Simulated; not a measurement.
# Tl2NdS2, r2SCANh: a self-consistent calculation at fixed positions

Program: an electronic-structure code (development build), plane waves with its own PAW datasets. The cell is a known structure type with other elements put in, at an estimated volume. It was generated, and needn't be a real material.

## Input

Lengths are in Å, energies in eV and positions fractional. Keys for the starting density, mixing and convergence are left out.

```yaml
crystal:
  lattice:
    - [0.0, 4.617656, 0.0]
    - [4.617656, 0.0, 0.0]
    - [2.308828, 2.308828, -5.324549]
  atoms:
    - { symbol: Tl, position: [0.375, 0.375, 0.25] }
    - { symbol: Tl, position: [0.625, 0.625, 0.75] }
    - { symbol: Nd, position: [0.0, 0.0, 0.0] }
    - { symbol: S, position: [0.75, 0.25, 0.5] }
    - { symbol: S, position: [0.25, 0.75, 0.5] }
kpoints:
  mp_grid: { grid: [3, 3, 2], shift: [0, 0, 0] }
magnetization:
  spin_polarized: false
scf:
  occupations: { method: fermi_dirac }
hamiltonian:
  pseudopotentials: { kind: paw }
  xc: r2scanh
basis:
  ecutwfc: 500
```

## Result

The hybrid ran on the mesh above. Its free energy and density were then corrected to a 4×4×4 mesh, by adding the change that an r2SCAN run showed between the two meshes.

- Free energy: -32067.8635 eV per cell, -6413.5727 eV per atom (its zero depends on the PAW datasets)
- Valence electrons: 52
- Spin: not polarised

Electrons near each atom are the smooth valence density's integral over a sphere (radii in Å: Tl 1.40, Nd 1.40, S 1.32). The spheres may overlap, only waves up to 11 Å⁻¹ are summed, and the values aren't ionic charges.

| Atom | Electrons |
|---|---|
| Tl 1 | 11.52 |
| Tl 2 | 11.52 |
| Nd 3 | 11.48 |
| S 4 | 5.41 |
| S 5 | 5.41 |

Long-wave Fourier components of the smooth valence density, as its integral over the cell times exp(-iG·r), in electrons:

| h k l | d, Å | Re | Im |
|---|---|---|---|
| 0 0 1 | 5.324 | 1.10 | 0.00 |
| 0 1 0 | 4.237 | -3.99 | 0.00 |
| 0 1 1 | 4.237 | -3.99 | 0.00 |
| 1 0 0 | 4.237 | -3.97 | 0.00 |
| 1 0 1 | 4.237 | -3.96 | 0.00 |
| 1 1 1 | 3.265 | 16.3 | 0.00 |
| 1 -1 0 | 3.265 | 16.3 | 0.00 |
| 0 1 2 | 2.814 | 15.1 | 0.00 |
| 0 1 -1 | 2.814 | 15.1 | 0.00 |
| 1 0 2 | 2.814 | 15.1 | 0.00 |
| 1 0 -1 | 2.814 | 15.1 | 0.00 |
| 1 1 0 | 2.784 | 10.7 | 0.00 |
| 1 1 2 | 2.784 | 10.7 | 0.00 |
| 1 -1 1 | 2.784 | 10.7 | 0.00 |

This state isn't known to be the ground state.
